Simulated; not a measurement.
# Th2Cl8, PBE: a self-consistent calculation at fixed positions

Program: an electronic-structure code (development build), plane waves with its own PAW datasets. The cell matches entry 4031205 of the Crystallography Open Database, at 0.995 times its volume per atom.

## Input

Lengths are in Å, energies in eV and positions fractional. Keys for the starting density, mixing and convergence are left out.

```yaml
crystal:
  lattice:
    - [-4.238302, 4.238302, 3.735157]
    - [4.238302, -4.238302, 3.735157]
    - [4.238302, 4.238302, -3.735157]
  atoms:
    - { symbol: Th, position: [0.125, 0.875, 0.25] }
    - { symbol: Th, position: [0.875, 0.125, 0.75] }
    - { symbol: Cl, position: [0.356, 0.795, 0.561] }
    - { symbol: Cl, position: [0.795, 0.734, 0.439] }
    - { symbol: Cl, position: [0.734, 0.795, 0.939] }
    - { symbol: Cl, position: [0.795, 0.356, 0.061] }
    - { symbol: Cl, position: [0.644, 0.205, 0.439] }
    - { symbol: Cl, position: [0.205, 0.644, 0.939] }
    - { symbol: Cl, position: [0.266, 0.205, 0.061] }
    - { symbol: Cl, position: [0.205, 0.266, 0.561] }
kpoints:
  mp_grid: { grid: [3, 3, 3], shift: [0.5, 0.5, 0.5] }
magnetization:
  spin_polarized: false
scf:
  occupations: { method: gaussian, width: 0.0953 }
  lower_state_search: "off"
hamiltonian:
  pseudopotentials: { kind: paw }
  xc: pbe
basis:
  ecutwfc: 420
```

## Result

- Free energy: -35124.9249 eV per cell, -3512.4925 eV per atom (its zero depends on the PAW datasets)
- Energy extrapolated to zero smearing: -35124.9249 eV per cell
- Valence electrons: 80
- k-points at the start of the run: 6
- Spin: not polarised

Electrons near each atom are the smooth valence density's integral over a sphere (radii in Å: Th 1.40, Cl 1.28). The spheres may overlap, only waves up to 11 Å⁻¹ are summed, and the values aren't ionic charges.

| Atom | Electrons |
|---|---|
| Th 1 | 8.46 |
| Th 2 | 8.46 |
| Cl 3 | 6.25 |
| Cl 4 | 6.25 |
| Cl 5 | 6.25 |
| Cl 6 | 6.25 |
| Cl 7 | 6.25 |
| Cl 8 | 6.25 |
| Cl 9 | 6.25 |
| Cl 10 | 6.25 |

Long-wave Fourier components of the smooth valence density, as its integral over the cell times exp(-iG·r), in electrons:

| h k l | d, Å | Re | Im |
|---|---|---|---|
| 0 1 0 | 5.604 | 9.67 | 0.00 |
| 0 1 -1 | 5.604 | -9.67 | 0.00 |
| 1 0 0 | 5.604 | 9.67 | 0.00 |
| 1 0 -1 | 5.604 | 9.67 | 0.00 |
| 1 -1 -1 | 4.238 | 18.0 | 0.00 |
| 1 -1 1 | 4.238 | -18.0 | 0.00 |
| 0 1 1 | 3.381 | -2.52 | 0.00 |
| 1 -2 0 | 3.381 | 2.52 | 0.00 |
| 1 -2 1 | 3.381 | 2.52 | 0.00 |
| 2 -1 0 | 3.381 | 2.52 | 0.00 |
| 2 -1 -1 | 3.381 | -2.52 | 0.00 |
| 0 1 -2 | 3.381 | 2.52 | 0.00 |
| 1 0 1 | 3.381 | 2.52 | 0.00 |
| 1 0 -2 | 3.381 | 2.52 | 0.00 |

This state isn't known to be the ground state.
